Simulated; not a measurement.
# P4In4, r2SCAN: a self-consistent calculation at fixed positions

Program: an electronic-structure code (development build), plane waves with its own PAW datasets. The cell is strained, with displaced atoms. It was generated, and needn't be a real material.

## Input

Lengths are in Å, energies in eV and positions fractional. Keys for the starting density, mixing and convergence are left out.

```yaml
crystal:
  lattice:
    - [-2.789938, 2.792963, 5.778272]
    - [2.700734, -2.663551, 5.668963]
    - [2.756326, 2.739248, 0.010052]
  atoms:
    - { symbol: P, position: [0.265858, 0.246003, 0.989216] }
    - { symbol: P, position: [0.240674, 0.753252, 0.519739] }
    - { symbol: P, position: [0.733261, 0.256588, 0.533731] }
    - { symbol: P, position: [0.744328, 0.760982, 0.990813] }
    - { symbol: In, position: [0.983615, 0.022618, 0.031238] }
    - { symbol: In, position: [0.018171, 0.490332, 0.487999] }
    - { symbol: In, position: [0.5208, 0.005399, 0.541431] }
    - { symbol: In, position: [0.49695, 0.494911, 0.07177] }
kpoints:
  mp_grid: { grid: [3, 3, 5], shift: [0.5, 0.0, 0.0] }
magnetization:
  spin_polarized: false
scf:
  occupations: { method: gaussian, width: 0.0253 }
  lower_state_search: "off"
hamiltonian:
  pseudopotentials: { kind: paw }
  xc: r2scan
basis:
  ecutwfc: 500
```

## Result

- Free energy: -25484.1857 eV per cell, -3185.5232 eV per atom (its zero depends on the PAW datasets)
- Energy extrapolated to zero smearing: -25484.1840 eV per cell
- Valence electrons: 72
- k-points at the start of the run: 23
- Spin: not polarised

Electrons near each atom are the smooth valence density's integral over a sphere (radii in Å: P 1.39, In 1.40). The spheres may overlap, only waves up to 11 Å⁻¹ are summed, and the values aren't ionic charges.

| Atom | Electrons |
|---|---|
| P 1 | 4.48 |
| P 2 | 4.38 |
| P 3 | 4.55 |
| P 4 | 4.44 |
| In 5 | 11.34 |
| In 6 | 11.33 |
| In 7 | 11.45 |
| In 8 | 11.40 |

Long-wave Fourier components of the smooth valence density, as its integral over the cell times exp(-iG·r), in electrons:

| h k l | d, Å | Re | Im |
|---|---|---|---|
| 1 0 0 | 6.494 | -0.78 | 1.12 |
| 0 1 0 | 6.330 | 0.21 | -2.96 |
| 1 1 0 | 5.722 | 0.14 | 3.29 |
| 0 0 1 | 3.886 | -0.68 | -2.80 |
| 1 -1 0 | 3.869 | -0.09 | 3.87 |
| 2 1 0 | 3.460 | 0.01 | -1.12 |
| 1 2 0 | 3.385 | -0.06 | -0.49 |
| 1 0 -1 | 3.338 | 0.58 | 1.38 |
| 1 0 1 | 3.331 | -0.27 | -0.17 |
| 0 1 1 | 3.324 | 0.98 | 4.07 |
| 0 1 -1 | 3.300 | 1.15 | -5.29 |
| 2 0 0 | 3.247 | 23.1 | -2.40 |
| 1 1 1 | 3.222 | 22.0 | -7.70 |
| 1 1 -1 | 3.207 | 22.4 | 4.42 |

This state isn't known to be the ground state.
